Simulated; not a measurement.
# Er3Sb3Na3, a composed functional: a self-consistent calculation at fixed positions

Program: an electronic-structure code (development build), plane waves with its own PAW datasets. The cell is a known structure type with other elements put in, then strained and with its atoms displaced. It was generated, and needn't be a real material.

## Input

Lengths are in Å, energies in eV and positions fractional. Keys for the starting density, mixing and convergence are left out.

```yaml
crystal:
  lattice:
    - [3.910912, 6.936979, 0.011541]
    - [-4.011918, 6.995295, -0.106481]
    - [0.069505, -0.032281, 4.770459]
  atoms:
    - { symbol: Er, position: [0.57249, 0.400808, 0.515258] }
    - { symbol: Er, position: [0.36243, 0.993185, 0.521984] }
    - { symbol: Er, position: [0.035077, 0.578873, 0.46395] }
    - { symbol: Sb, position: [0.275668, 0.350127, 0.008823] }
    - { symbol: Sb, position: [0.671415, 0.648923, 0.059227] }
    - { symbol: Na, position: [0.230053, 0.731697, 0.980017] }
    - { symbol: Na, position: [0.765998, 0.99826, 0.04232] }
    - { symbol: Na, position: [0.982417, 0.236508, 0.988593] }
    - { symbol: Sb, position: [0.002886, 0.990352, 0.507101] }
kpoints:
  mp_grid: { grid: [3, 3, 4], shift: [0.5, 0.0, 0.5] }
magnetization:
  spin_polarized: false
scf:
  occupations: { method: fermi_dirac, width: 0.1422 }
  lower_state_search: standard
hamiltonian:
  pseudopotentials: { kind: paw }
  xc: { exchange: r2scan, correlation: pbesol }
basis:
  ecutwfc: 500
```

## Result

- Free energy: -60327.9820 eV per cell, -6703.1091 eV per atom (its zero depends on the PAW datasets)
- Energy extrapolated to zero smearing: -60327.1076 eV per cell
- Valence electrons: 138
- k-points at the start of the run: 18
- Spin: not polarised

Electrons near each atom are the smooth valence density's integral over a sphere (radii in Å: Er 1.40, Sb 1.40, Na 1.40). The spheres may overlap, only waves up to 11 Å⁻¹ are summed, and the values aren't ionic charges.

| Atom | Electrons |
|---|---|
| Er 1 | 19.89 |
| Er 2 | 19.93 |
| Er 3 | 19.99 |
| Sb 4 | 13.29 |
| Sb 5 | 13.17 |
| Na 6 | 8.39 |
| Na 7 | 8.31 |
| Na 8 | 8.40 |
| Sb 9 | 13.34 |

Long-wave Fourier components of the smooth valence density, as its integral over the cell times exp(-iG·r), in electrons:

| h k l | d, Å | Re | Im |
|---|---|---|---|
| 1 1 0 | 6.965 | 0.97 | 0.72 |
| 0 1 0 | 6.928 | -8.27 | -0.40 |
| 1 0 0 | 6.843 | 3.69 | -11.5 |
| 0 0 1 | 4.769 | -19.5 | -4.92 |
| 1 2 0 | 4.031 | 8.00 | -24.7 |
| 0 1 -1 | 3.988 | -10.3 | -5.67 |
| 2 1 0 | 3.981 | -0.96 | 29.7 |
| 1 -1 0 | 3.960 | 5.22 | -14.7 |
| 1 1 -1 | 3.959 | -10.9 | -7.21 |
| 1 0 1 | 3.947 | 7.07 | 4.22 |
| 1 1 1 | 3.911 | -4.66 | 5.70 |
| 1 0 -1 | 3.878 | -4.60 | 11.6 |
| 0 1 1 | 3.870 | -0.10 | 5.50 |
| 2 2 0 | 3.483 | 9.65 | 5.24 |

This state isn't known to be the ground state.
